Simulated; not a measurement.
# Ca2Mn2Bi4, PBE: a self-consistent calculation at fixed positions

Program: an electronic-structure code (development build), plane waves with its own PAW datasets. The cell is strained, with displaced atoms. It was generated, and needn't be a real material.

## Input

Lengths are in Å, energies in eV and positions fractional. Keys for the starting density, mixing and convergence are left out.

```yaml
crystal:
  lattice:
    - [4.433587, -0.001329, 0.044369]
    - [-0.001329, 4.404372, 0.004258]
    - [0.109247, 0.010485, 10.666341]
  atoms:
    - { symbol: Ca, position: [0.004776, 0.46772, 0.735927] }
    - { symbol: Ca, position: [0.488963, 0.075536, 0.27435] }
    - { symbol: Mn, position: [0.959664, 0.058917, 0.006401], spin: 4.5, spin_axis: [0.01024, 0.00098, 0.99995] }
    - { symbol: Mn, position: [0.46724, 0.490212, 0.011325], spin: -4.5, spin_axis: [0.01024, 0.00098, 0.99995] }
    - { symbol: Bi, position: [0.000956, 0.984876, 0.526063] }
    - { symbol: Bi, position: [0.435285, 0.42298, 0.533981] }
    - { symbol: Bi, position: [0.964012, 0.46459, 0.15493] }
    - { symbol: Bi, position: [0.567515, 0.011012, 0.821393] }
kpoints:
  mp_grid: { grid: [4, 4, 2], shift: [0.5, 0.0, 0.0] }
magnetization:
  noncollinear: true
  spin_orbit: false
scf:
  occupations: { method: gaussian, width: 0.0218 }
hamiltonian:
  pseudopotentials: { kind: paw }
  xc: pbe
basis:
  ecutwfc: 420
```

## Result

- Free energy: -61017.3668 eV per cell, -7627.1709 eV per atom (its zero depends on the PAW datasets)
- Energy extrapolated to zero smearing: -61017.3665 eV per cell
- Valence electrons: 110
- k-points at the start of the run: 16
- Spin: spinor wavefunctions
- Total spin moment of the cell: about (0.0, 0.0, 0.0) μB

Electrons near each atom are the smooth valence density's integral over a sphere (radii in Å: Ca 1.40, Mn 1.40, Bi 1.40). The spheres may overlap, only waves up to 11 Å⁻¹ are summed, and the values aren't ionic charges. The spin moments are the program's own, under a smooth weight round each atom that overlaps its neighbours', so an atom can show some of a neighbour's spin and they needn't add up to the total.

| Atom | Electrons | Spin moment (x, y, z), μB |
|---|---|---|
| Ca 1 | 8.62 | 0.00, 0.00, 0.01 |
| Ca 2 | 8.44 | 0.00, 0.00, 0.01 |
| Mn 3 | 14.29 | 0.03, 0.00, 3.36 |
| Mn 4 | 14.10 | -0.04, 0.00, -3.46 |
| Bi 5 | 13.01 | 0.00, 0.00, 0.00 |
| Bi 6 | 13.04 | 0.00, 0.00, 0.01 |
| Bi 7 | 13.20 | 0.00, 0.00, 0.02 |
| Bi 8 | 13.01 | 0.00, 0.00, 0.01 |

Long-wave Fourier components of the smooth valence density, as its integral over the cell times exp(-iG·r), in electrons:

| h k l | d, Å | Re | Im |
|---|---|---|---|
| 0 0 1 | 10.665 | 13.0 | 4.84 |
| 0 0 2 | 5.332 | 21.0 | -12.5 |
| 1 0 0 | 4.433 | 1.55 | 2.44 |
| 0 1 0 | 4.404 | -0.11 | -17.3 |
| 1 0 1 | 4.123 | -0.38 | 4.83 |
| 0 1 1 | 4.074 | -5.83 | 2.57 |
| 0 1 -1 | 4.068 | -1.09 | -7.38 |
| 1 0 -1 | 4.064 | 2.29 | 11.0 |
| 0 0 3 | 3.555 | -6.83 | 1.42 |
| 1 0 2 | 3.443 | 0.00 | -21.7 |
| 0 1 2 | 3.399 | -3.61 | 16.4 |
| 0 1 -2 | 3.393 | 1.59 | -21.7 |
| 1 0 -2 | 3.375 | 5.09 | 11.0 |
| 1 -1 0 | 3.125 | 9.01 | 7.44 |

This state isn't known to be the ground state.
